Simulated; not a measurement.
# Ti2Ge2Dy2, a composed functional +U: a self-consistent calculation at fixed positions

Program: an electronic-structure code (development build), plane waves with its own PAW datasets. The cell matches entry 1526898 of the Crystallography Open Database, at 1.020 times its volume per atom.

## Input

Lengths are in Å, energies in eV and positions fractional. Keys for the starting density, mixing and convergence are left out.

```yaml
crystal:
  lattice:
    - [4.06015983, 0.0, 0.0]
    - [0.0, 4.06015983, 0.0]
    - [0.0, 0.0, 7.65532367]
  atoms:
    - { symbol: Ti, position: [0.75, 0.25, 0.0] }
    - { symbol: Ti, position: [0.25, 0.75, 0.0] }
    - { symbol: Ge, position: [0.25, 0.25, 0.259] }
    - { symbol: Ge, position: [0.75, 0.75, 0.741] }
    - { symbol: Dy, position: [0.25, 0.25, 0.656] }
    - { symbol: Dy, position: [0.75, 0.75, 0.344] }
kpoints:
  mp_grid: { grid: [5, 5, 3], shift: [0.5, 0.5, 0.0] }
magnetization:
  spin_polarized: false
scf:
  occupations: { method: fermi_dirac, width: 0.0109 }
hamiltonian:
  pseudopotentials: { kind: paw }
  xc: { exchange: { pbe: 0.2, slater: 0.8 }, correlation: lyp }
  hubbard:
    projectors: all-electron-ortho-atomic
    sites:
      - { species: Dy, l: f, u_eff: 4.43 }
      - { species: Ti, l: d, u_eff: 6.87 }
basis:
  ecutwfc: 420
```

## Result

- Free energy: -33998.7748 eV per cell, -5666.4625 eV per atom (its zero depends on the PAW datasets)
- Energy extrapolated to zero smearing: -33998.7747 eV per cell
- Valence electrons: 92
- k-points at the start of the run: 38 (the crystal's symmetry wasn't imposed)
- Spin: not polarised

Electrons near each atom are the smooth valence density's integral over a sphere (radii in Å: Ti 1.40, Ge 1.40, Dy 1.40). The spheres may overlap, only waves up to 11 Å⁻¹ are summed, and the values aren't ionic charges.

| Atom | Electrons |
|---|---|
| Ti 1 | 10.74 |
| Ti 2 | 10.74 |
| Ge 3 | 13.20 |
| Ge 4 | 13.20 |
| Dy 5 | 18.02 |
| Dy 6 | 18.02 |

Eigenvalues of the Hubbard occupation matrices (for one spin):

- Ti 1 3d: 0.07 0.09 0.12 0.13 0.88
- Ti 2 3d: 0.07 0.09 0.12 0.13 0.88
- Dy 5 4f: 0.00 0.00 0.96 0.98 0.98 0.99 0.99
- Dy 6 4f: 0.00 0.00 0.96 0.98 0.98 0.99 0.99

Long-wave Fourier components of the smooth valence density, as its integral over the cell times exp(-iG·r), in electrons:

| h k l | d, Å | Re | Im |
|---|---|---|---|
| 0 0 1 | 7.655 | -0.09 | 0.00 |
| 0 0 2 | 3.828 | -16.2 | 0.00 |
| 0 1 1 | 3.587 | 2.22 | 0.00 |
| 0 1 -1 | 3.587 | -2.22 | 0.00 |
| 1 0 1 | 3.587 | 2.22 | 0.00 |
| 1 0 -1 | 3.587 | -2.22 | 0.00 |
| 1 1 0 | 2.871 | -29.8 | 0.00 |
| 1 -1 0 | 2.871 | 29.8 | 0.00 |
| 0 1 2 | 2.785 | -20.2 | 0.00 |
| 0 1 -2 | 2.785 | 20.2 | 0.00 |
| 1 0 2 | 2.785 | -20.2 | 0.00 |
| 1 0 -2 | 2.785 | 20.2 | 0.00 |
| 1 1 1 | 2.688 | 27.2 | 0.00 |
| 1 1 -1 | 2.688 | 27.2 | 0.00 |

This state isn't known to be the ground state.
